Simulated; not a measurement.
# Pb4O4H4I4S8CuFeCr4, a composed functional: a self-consistent calculation at fixed positions

Program: an electronic-structure code (development build), plane waves with its own PAW datasets. The cell is a stack of two films. It was generated, and needn't be a real material.

## Input

Lengths are in Å, energies in eV and positions fractional. Keys for the starting density, mixing and convergence are left out.

```yaml
crystal:
  lattice:
    - [7.420154, -0.049939, 0.033138]
    - [-0.068628, 9.760484, -0.083791]
    - [0.038849, -0.071482, 8.628311]
  atoms:
    - { symbol: Pb, position: [0.967738, 0.150805, 0.128606] }
    - { symbol: Pb, position: [0.831743, 0.65476, 0.391988] }
    - { symbol: Pb, position: [0.469708, 0.817413, 0.130612] }
    - { symbol: Pb, position: [0.332356, 0.316533, 0.394015] }
    - { symbol: O, position: [0.030448, 0.261596, 0.393103] }
    - { symbol: O, position: [0.771602, 0.761902, 0.129865] }
    - { symbol: O, position: [0.52843, 0.708306, 0.394549] }
    - { symbol: O, position: [0.266413, 0.206494, 0.130555] }
    - { symbol: H, position: [0.910855, 0.32693, 0.395844] }
    - { symbol: H, position: [0.888831, 0.824875, 0.130988] }
    - { symbol: H, position: [0.410002, 0.645155, 0.394828] }
    - { symbol: H, position: [0.387968, 0.146164, 0.131703] }
    - { symbol: I, position: [0.693283, 0.413995, 0.130221] }
    - { symbol: I, position: [0.104593, 0.91354, 0.395312] }
    - { symbol: I, position: [0.198439, 0.555633, 0.132333] }
    - { symbol: I, position: [0.601983, 0.055802, 0.395353] }
    - { symbol: S, position: [0.742297, 0.881853, 0.863676] }
    - { symbol: S, position: [0.517905, 0.651275, 0.691168] }
    - { symbol: S, position: [0.017404, 0.152489, 0.662713] }
    - { symbol: S, position: [0.283626, 0.882159, 0.860849] }
    - { symbol: S, position: [0.779993, 0.399948, 0.864219] }
    - { symbol: S, position: [0.515192, 0.134515, 0.667763] }
    - { symbol: S, position: [0.018905, 0.634864, 0.686497] }
    - { symbol: S, position: [0.250655, 0.399984, 0.862136] }
    - { symbol: Cu, position: [0.014943, 0.017648, 0.860221] }
    - { symbol: Fe, position: [0.513447, 0.266653, 0.862723] }
    - { symbol: Cr, position: [0.267149, 0.640884, 0.860549] }
    - { symbol: Cr, position: [0.015649, 0.390885, 0.678268] }
    - { symbol: Cr, position: [0.516738, 0.890847, 0.676943] }
    - { symbol: Cr, position: [0.767226, 0.642723, 0.86157] }
kpoints:
  mp_grid: { grid: [3, 2, 2], shift: [0.0, 0.0, 0.5] }
magnetization:
  spin_polarized: false
scf:
  occupations: { method: fermi_dirac, width: 0.014 }
  lower_state_search: "off"
hamiltonian:
  pseudopotentials: { kind: paw }
  xc: { exchange: { rpw86: 0.51, pbe: 0.49 }, correlation: pbe }
basis:
  ecutwfc: 420
```

## Result

- Free energy: -112261.0273 eV per cell, -3742.0342 eV per atom (its zero depends on the PAW datasets)
- Energy extrapolated to zero smearing: -112261.0169 eV per cell
- Valence electrons: 291
- k-points at the start of the run: 6
- Spin: not polarised

Electrons near each atom are the smooth valence density's integral over a sphere (radii in Å: Pb 1.40, O 0.95, H 0.66, I 1.40, S 1.32, Cu 1.40, Fe 1.40, Cr 1.40). The spheres may overlap, only waves up to 11 Å⁻¹ are summed, and the values aren't ionic charges.

| Atom | Electrons |
|---|---|
| Pb 1 | 11.87 |
| Pb 2 | 11.84 |
| Pb 3 | 11.88 |
| Pb 4 | 11.81 |
| O 5 | 5.66 |
| O 6 | 5.71 |
| O 7 | 5.69 |
| O 8 | 5.67 |
| H 9 | 0.78 |
| H 10 | 0.85 |
| H 11 | 0.83 |
| H 12 | 0.80 |
| I 13 | 15.16 |
| I 14 | 15.06 |
| I 15 | 15.16 |
| I 16 | 15.10 |
| S 17 | 5.36 |
| S 18 | 5.36 |
| S 19 | 5.28 |
| S 20 | 5.38 |
| S 21 | 5.52 |
| S 22 | 5.45 |
| S 23 | 5.38 |
| S 24 | 5.36 |
| Cu 25 | 18.60 |
| Fe 26 | 15.61 |
| Cr 27 | 13.49 |
| Cr 28 | 13.29 |
| Cr 29 | 13.31 |
| Cr 30 | 13.26 |

Long-wave Fourier components of the smooth valence density, as its integral over the cell times exp(-iG·r), in electrons:

| h k l | d, Å | Re | Im |
|---|---|---|---|
| 0 1 0 | 9.759 | -0.38 | 4.63 |
| 0 0 1 | 8.627 | 24.0 | 10.7 |
| 1 0 0 | 7.419 | 2.21 | -0.88 |
| 0 1 -1 | 6.518 | -16.3 | 0.70 |
| 0 1 1 | 6.410 | -22.8 | 2.33 |
| 1 -1 0 | 5.946 | 6.52 | 10.1 |
| 1 1 0 | 5.868 | -9.68 | -10.3 |
| 1 0 1 | 5.650 | 1.56 | 2.69 |
| 1 0 -1 | 5.601 | 1.16 | -2.19 |
| 1 -1 1 | 4.936 | 6.93 | -8.59 |
| 0 2 0 | 4.879 | -6.91 | -2.56 |
| 1 1 -1 | 4.859 | 31.0 | 0.76 |
| 1 -1 -1 | 4.856 | 11.8 | 6.97 |
| 1 1 1 | 4.845 | 32.1 | -1.89 |

This state isn't known to be the ground state.
